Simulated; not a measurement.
# RhMn3N, a composed functional: a self-consistent calculation at fixed positions

Program: an electronic-structure code (development build), plane waves with its own PAW datasets. The cell is strained, with displaced atoms. It was generated, and needn't be a real material.

## Input

Lengths are in Å, energies in eV and positions fractional. Keys for the starting density, mixing and convergence are left out.

```yaml
crystal:
  lattice:
    - [3.834887, -0.052048, 0.046485]
    - [-0.052048, 3.760161, -0.016015]
    - [0.046485, -0.016015, 4.054542]
  atoms:
    - { symbol: Rh, position: [0.009052, 0.007266, 0.973322], spin: 1.0 }
    - { symbol: Mn, position: [0.993244, 0.479348, 0.52071], spin: 4.5 }
    - { symbol: Mn, position: [0.512726, 0.977757, 0.513468], spin: 4.5 }
    - { symbol: Mn, position: [0.497123, 0.50113, 0.007973], spin: 4.5 }
    - { symbol: "N", position: [0.484794, 0.508595, 0.500436] }
kpoints:
  mp_grid: { grid: [5, 5, 5], shift: [0, 0, 0] }
magnetization:
  spin_polarized: true
scf:
  occupations: { method: fermi_dirac }
hamiltonian:
  pseudopotentials: { kind: paw }
  xc:
    exchange: hjs_pbesol
    correlation: pbesol
    exx: { coeff: 0.303, omega: 0.178 }
basis:
  ecutwfc: 420
```

## Result

- Free energy: -18379.4448 eV per cell, -3675.8890 eV per atom (its zero depends on the PAW datasets)
- Energy extrapolated to zero smearing: -18379.4245 eV per cell
- Valence electrons: 67
- k-points at the start of the run: 63
- Spin: collinear
- Total spin moment of the cell: about 4.4 μB

Electrons near each atom are the smooth valence density's integral over a sphere (radii in Å: Rh 1.40, Mn 1.40, N 1.02). The spheres may overlap, only waves up to 11 Å⁻¹ are summed, and the values aren't ionic charges. The spin moments are the program's own, from other spheres that don't overlap.

| Atom | Electrons | Spin moment, μB |
|---|---|---|
| Rh 1 | 16.51 | 0.29 |
| Mn 2 | 15.03 | 3.34 |
| Mn 3 | 15.22 | -3.08 |
| Mn 4 | 14.72 | 3.60 |
| N 5 | 5.35 | -0.06 |

Long-wave Fourier components of the smooth valence density, as its integral over the cell times exp(-iG·r), in electrons:

| h k l | d, Å | Re | Im |
|---|---|---|---|
| 0 0 1 | 4.054 | -2.92 | 4.21 |
| 1 0 0 | 3.833 | -2.82 | 0.12 |
| 0 1 0 | 3.759 | -2.90 | -0.17 |
| 1 0 1 | 2.818 | 3.31 | 1.02 |
| 0 1 -1 | 2.767 | 3.06 | -2.41 |
| 1 0 -1 | 2.753 | 3.24 | -4.23 |
| 0 1 1 | 2.746 | 3.28 | 1.04 |
| 1 -1 0 | 2.721 | 3.50 | 3.61 |
| 1 1 0 | 2.648 | 3.21 | -2.97 |
| 1 -1 1 | 2.283 | 30.2 | -3.72 |
| 1 -1 -1 | 2.236 | 30.0 | -1.91 |
| 1 1 1 | 2.228 | 30.1 | 0.23 |
| 1 1 -1 | 2.206 | 29.1 | 1.99 |
| 0 0 2 | 2.027 | 31.1 | -1.75 |

This state isn't known to be the ground state.
